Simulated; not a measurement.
# CaMg, r2SCAN: a self-consistent calculation at fixed positions

Program: an electronic-structure code (development build), plane waves with its own PAW datasets. The cell is a known structure type with other elements put in, at an estimated volume. It was generated, and needn't be a real material.

## Input

Lengths are in Å, energies in eV and positions fractional. Keys for the starting density, mixing and convergence are left out.

```yaml
crystal:
  lattice:
    - [3.828062, 0.0, 0.0]
    - [0.0, 3.828062, 0.0]
    - [0.0, 0.0, 3.828062]
  atoms:
    - { symbol: Ca, position: [0.0, 0.0, 0.0] }
    - { symbol: Mg, position: [0.5, 0.5, 0.5] }
kpoints:
  mp_grid: { grid: [5, 5, 5], shift: [0.0, 0.0, 0.0] }
magnetization:
  spin_polarized: false
scf:
  occupations: { method: cold, width: 0.0737 }
  lower_state_search: "off"
hamiltonian:
  pseudopotentials: { kind: paw }
  xc: r2scan
basis:
  ecutwfc: 500
```

## Result

- Free energy: -3748.1674 eV per cell, -1874.0837 eV per atom (its zero depends on the PAW datasets)
- Energy extrapolated to zero smearing: -3748.1662 eV per cell
- Valence electrons: 20
- k-points at the start of the run: 10
- Spin: not polarised

Electrons near each atom are the smooth valence density's integral over a sphere (radii in Å: Ca 1.40, Mg 1.40). The spheres may overlap, only waves up to 11 Å⁻¹ are summed, and the values aren't ionic charges.

| Atom | Electrons |
|---|---|
| Ca 1 | 8.43 |
| Mg 2 | 8.87 |

Long-wave Fourier components of the smooth valence density, as its integral over the cell times exp(-iG·r), in electrons:

| h k l | d, Å | Re | Im |
|---|---|---|---|
| 0 0 1 | 3.828 | -1.21 | 0.00 |
| 0 1 0 | 3.828 | -1.21 | 0.00 |
| 1 0 0 | 3.828 | -1.21 | 0.00 |
| 0 1 1 | 2.707 | 11.8 | 0.00 |
| 0 1 -1 | 2.707 | 11.8 | 0.00 |
| 1 0 1 | 2.707 | 11.8 | 0.00 |
| 1 0 -1 | 2.707 | 11.8 | 0.00 |
| 1 1 0 | 2.707 | 11.8 | 0.00 |
| 1 -1 0 | 2.707 | 11.8 | 0.00 |
| 1 1 1 | 2.210 | -1.89 | 0.00 |
| 1 1 -1 | 2.210 | -1.89 | 0.00 |
| 1 -1 1 | 2.210 | -1.89 | 0.00 |
| 1 -1 -1 | 2.210 | -1.89 | 0.00 |
| 0 0 2 | 1.914 | 9.00 | 0.00 |

This state isn't known to be the ground state.
